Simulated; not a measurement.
# BaSi6, r2SCAN: a self-consistent calculation at fixed positions

Program: an electronic-structure code (development build), plane waves with its own PAW datasets. The cell is a known structure type with other elements put in, at an estimated volume. It was generated, and needn't be a real material.

## Input

Lengths are in Å, energies in eV and positions fractional. Keys for the starting density, mixing and convergence are left out.

```yaml
crystal:
  lattice:
    - [5.143561, 0.0, 0.0]
    - [0.0, 5.143561, 0.0]
    - [0.0, 0.0, 5.143561]
  atoms:
    - { symbol: Ba, position: [0.0, 0.0, 0.0] }
    - { symbol: Si, position: [0.207, 0.5, 0.5] }
    - { symbol: Si, position: [0.5, 0.207, 0.5] }
    - { symbol: Si, position: [0.793, 0.5, 0.5] }
    - { symbol: Si, position: [0.5, 0.793, 0.5] }
    - { symbol: Si, position: [0.5, 0.5, 0.207] }
    - { symbol: Si, position: [0.5, 0.5, 0.793] }
kpoints:
  mp_grid: { grid: [4, 4, 4], shift: [0.5, 0.5, 0.5] }
magnetization:
  spin_polarized: false
scf:
  occupations: { method: fermi_dirac }
  lower_state_search: "off"
hamiltonian:
  pseudopotentials: { kind: paw }
  xc: r2scan
basis:
  ecutwfc: 500
```

## Result

- Free energy: -9790.1736 eV per cell, -1398.5962 eV per atom (its zero depends on the PAW datasets)
- Energy extrapolated to zero smearing: -9790.1304 eV per cell
- Valence electrons: 34
- k-points at the start of the run: 4
- Spin: not polarised

Electrons near each atom are the smooth valence density's integral over a sphere (radii in Å: Ba 1.40, Si 1.40). The spheres may overlap, only waves up to 11 Å⁻¹ are summed, and the values aren't ionic charges.

| Atom | Electrons |
|---|---|
| Ba 1 | 7.32 |
| Si 2 | 4.59 |
| Si 3 | 4.59 |
| Si 4 | 4.59 |
| Si 5 | 4.59 |
| Si 6 | 4.59 |
| Si 7 | 4.59 |

Long-wave Fourier components of the smooth valence density, as its integral over the cell times exp(-iG·r), in electrons:

| h k l | d, Å | Re | Im |
|---|---|---|---|
| 0 0 1 | 5.144 | -2.68 | 0.00 |
| 0 1 0 | 5.144 | -2.68 | 0.00 |
| 1 0 0 | 5.144 | -2.68 | 0.00 |
| 0 1 1 | 3.637 | 6.19 | 0.00 |
| 0 1 -1 | 3.637 | 6.19 | 0.00 |
| 1 0 1 | 3.637 | 6.19 | 0.00 |
| 1 0 -1 | 3.637 | 6.19 | 0.00 |
| 1 1 0 | 3.637 | 6.19 | 0.00 |
| 1 -1 0 | 3.637 | 6.19 | 0.00 |
| 1 1 1 | 2.970 | 4.86 | 0.00 |
| 1 1 -1 | 2.970 | 4.86 | 0.00 |
| 1 -1 1 | 2.970 | 4.86 | 0.00 |
| 1 -1 -1 | 2.970 | 4.86 | 0.00 |
| 0 0 2 | 2.572 | 4.07 | 0.00 |

This state isn't known to be the ground state.
